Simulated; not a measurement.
# Ag4Ho2, PBE +U: a self-consistent calculation at fixed positions

Program: an electronic-structure code (development build), plane waves with its own PAW datasets. The cell matches entry 1509819 of the Crystallography Open Database, at 0.965 times its volume per atom.

## Input

Lengths are in Å, energies in eV and positions fractional. Keys for the starting density, mixing and convergence are left out.

```yaml
crystal:
  lattice:
    - [0.0, 3.62556509, 0.0]
    - [1.81278255, -1.81278255, 4.52380403]
    - [-3.62556509, 0.0, 9.04760806]
  atoms:
    - { symbol: Ag, position: [0.163, 0.326, 0.163] }
    - { symbol: Ag, position: [0.663, 0.326, 0.663] }
    - { symbol: Ag, position: [0.337, 0.674, 0.337] }
    - { symbol: Ag, position: [0.837, 0.674, 0.837] }
    - { symbol: Ho, position: [0.0, 0.0, 0.0], spin: 4.0 }
    - { symbol: Ho, position: [0.5, 0.0, 0.5], spin: -4.0 }
kpoints:
  mp_grid: { grid: [6, 5, 3], shift: [0.0, 0.0, 0.0] }
magnetization:
  spin_polarized: true
scf:
  occupations: { method: fermi_dirac }
hamiltonian:
  pseudopotentials: { kind: paw }
  xc: pbe
  hubbard:
    projectors: all-electron-ortho-atomic
    sites: [{ species: Ho, l: f, u_eff: 5.78 }]
basis:
  ecutwfc: 420
```

## Result

- Free energy: -53001.2061 eV per cell, -8833.5344 eV per atom (its zero depends on the PAW datasets)
- Energy extrapolated to zero smearing: -53001.1653 eV per cell
- Valence electrons: 118
- k-points at the start of the run: 46 (the crystal's symmetry wasn't imposed)
- Spin: collinear
- Total spin moment of the cell: about 0.0 μB

Electrons near each atom are the smooth valence density's integral over a sphere (radii in Å: Ag 1.40, Ho 1.40). The spheres may overlap, only waves up to 11 Å⁻¹ are summed, and the values aren't ionic charges. The spin moments are the program's own, from other spheres that don't overlap.

| Atom | Electrons | Spin moment, μB |
|---|---|---|
| Ag 1 | 18.19 | 0.00 |
| Ag 2 | 18.19 | 0.00 |
| Ag 3 | 18.19 | 0.00 |
| Ag 4 | 18.19 | 0.00 |
| Ho 5 | 18.82 | 4.05 |
| Ho 6 | 18.82 | -4.05 |

Long-wave Fourier components of the smooth valence density, as its integral over the cell times exp(-iG·r), in electrons:

| h k l | d, Å | Re | Im |
|---|---|---|---|
| 0 1 2 | 4.524 | -2.86 | 0.00 |
| 0 1 0 | 3.365 | 3.67 | 0.00 |
| 0 0 2 | 3.365 | 3.67 | 0.00 |
| 1 -1 -1 | 3.365 | 3.67 | 0.00 |
| 1 0 1 | 3.365 | 3.67 | 0.00 |
| 1 -1 1 | 2.564 | 67.9 | 0.00 |
| 1 0 -1 | 2.564 | 67.9 | 0.00 |
| 0 2 2 | 2.319 | 61.1 | 0.00 |
| 0 1 4 | 2.319 | 61.1 | 0.00 |
| 1 -2 -3 | 2.319 | 61.1 | 0.00 |
| 1 1 3 | 2.319 | 61.1 | 0.00 |
| 0 2 4 | 2.262 | 8.13 | 0.00 |
| 1 -2 -1 | 2.230 | -1.03 | 0.00 |
| 1 0 3 | 2.230 | -1.03 | 0.00 |

This state isn't known to be the ground state. An open f shell has many self-consistent states, and a run often ends in a higher one.
